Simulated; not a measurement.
# Pb2Cs2I4Br2, PBE: a self-consistent calculation at fixed positions

Program: an electronic-structure code (development build), plane waves with its own PAW datasets. The cell is a slab in vacuum. It was generated, and needn't be a real material.

## Input

Lengths are in Å, energies in eV and positions fractional. Keys for the starting density, mixing and convergence are left out.

```yaml
crystal:
  lattice:
    - [5.798751, 0.0, 0.0]
    - [-0.123948, -5.086126, 0.0]
    - [0.0, 0.0, 31.11216106]
  atoms:
    - { symbol: Pb, position: [0.044639, 0.536553, 0.38386805] }
    - { symbol: Pb, position: [0.034631, 0.622317, 0.65316669] }
    - { symbol: Cs, position: [0.381071, 0.667507, 0.52656807] }
    - { symbol: Cs, position: [0.643114, 0.509598, 0.27320507] }
    - { symbol: I, position: [0.019834, 0.059335, 0.47648693] }
    - { symbol: I, position: [0.088858, 0.175467, 0.72679494] }
    - { symbol: I, position: [0.989327, 0.018582, 0.31323795] }
    - { symbol: I, position: [0.062168, 0.143344, 0.5790868] }
    - { symbol: Br, position: [0.491273, 0.576018, 0.39545142] }
    - { symbol: Br, position: [0.572621, 0.661543, 0.64724088] }
kpoints:
  mp_grid: { grid: [3, 4, 1], shift: [0.0, 0.0, 0.0] }
magnetization:
  spin_polarized: false
scf:
  occupations: { method: gaussian, width: 0.0502 }
  lower_state_search: "off"
hamiltonian:
  pseudopotentials: { kind: paw }
  xc: pbe
efield:
  axis: 3
  dipole_correction: true
basis:
  ecutwfc: 420
```

## Result

- Free energy: -70779.9234 eV per cell, -7077.9923 eV per atom (its zero depends on the PAW datasets)
- Energy extrapolated to zero smearing: -70779.9183 eV per cell
- Valence electrons: 128
- k-points at the start of the run: 7
- Spin: not polarised

Electrons near each atom are the smooth valence density's integral over a sphere (radii in Å: Pb 1.40, Cs 1.40, I 1.40, Br 1.40). The spheres may overlap, only waves up to 11 Å⁻¹ are summed, and the values aren't ionic charges.

| Atom | Electrons |
|---|---|
| Pb 1 | 11.86 |
| Pb 2 | 11.81 |
| Cs 3 | 6.71 |
| Cs 4 | 6.69 |
| I 5 | 15.06 |
| I 6 | 15.00 |
| I 7 | 15.12 |
| I 8 | 15.11 |
| Br 9 | 6.09 |
| Br 10 | 6.08 |

Long-wave Fourier components of the smooth valence density, as its integral over the cell times exp(-iG·r), in electrons:

| h k l | d, Å | Re | Im |
|---|---|---|---|
| 0 0 1 | 31.112 | -78.6 | 2.94 |
| 0 0 2 | 15.556 | -6.01 | -1.49 |
| 0 0 3 | 10.371 | 31.2 | 0.46 |
| 0 0 4 | 7.778 | -0.96 | -4.10 |
| 0 0 5 | 6.222 | -16.4 | 5.22 |
| 1 0 0 | 5.797 | 57.5 | -16.9 |
| 1 0 1 | 5.699 | -21.0 | 20.6 |
| 1 0 -1 | 5.699 | -49.4 | 6.19 |
| 1 0 2 | 5.432 | -10.3 | -6.81 |
| 1 0 -2 | 5.432 | 2.27 | -7.03 |
| 0 0 6 | 5.185 | 1.73 | 2.05 |
| 0 1 0 | 5.086 | 7.69 | -7.98 |
| 1 0 3 | 5.060 | 8.66 | -3.22 |
| 1 0 -3 | 5.060 | 23.8 | 9.79 |

This state isn't known to be the ground state.
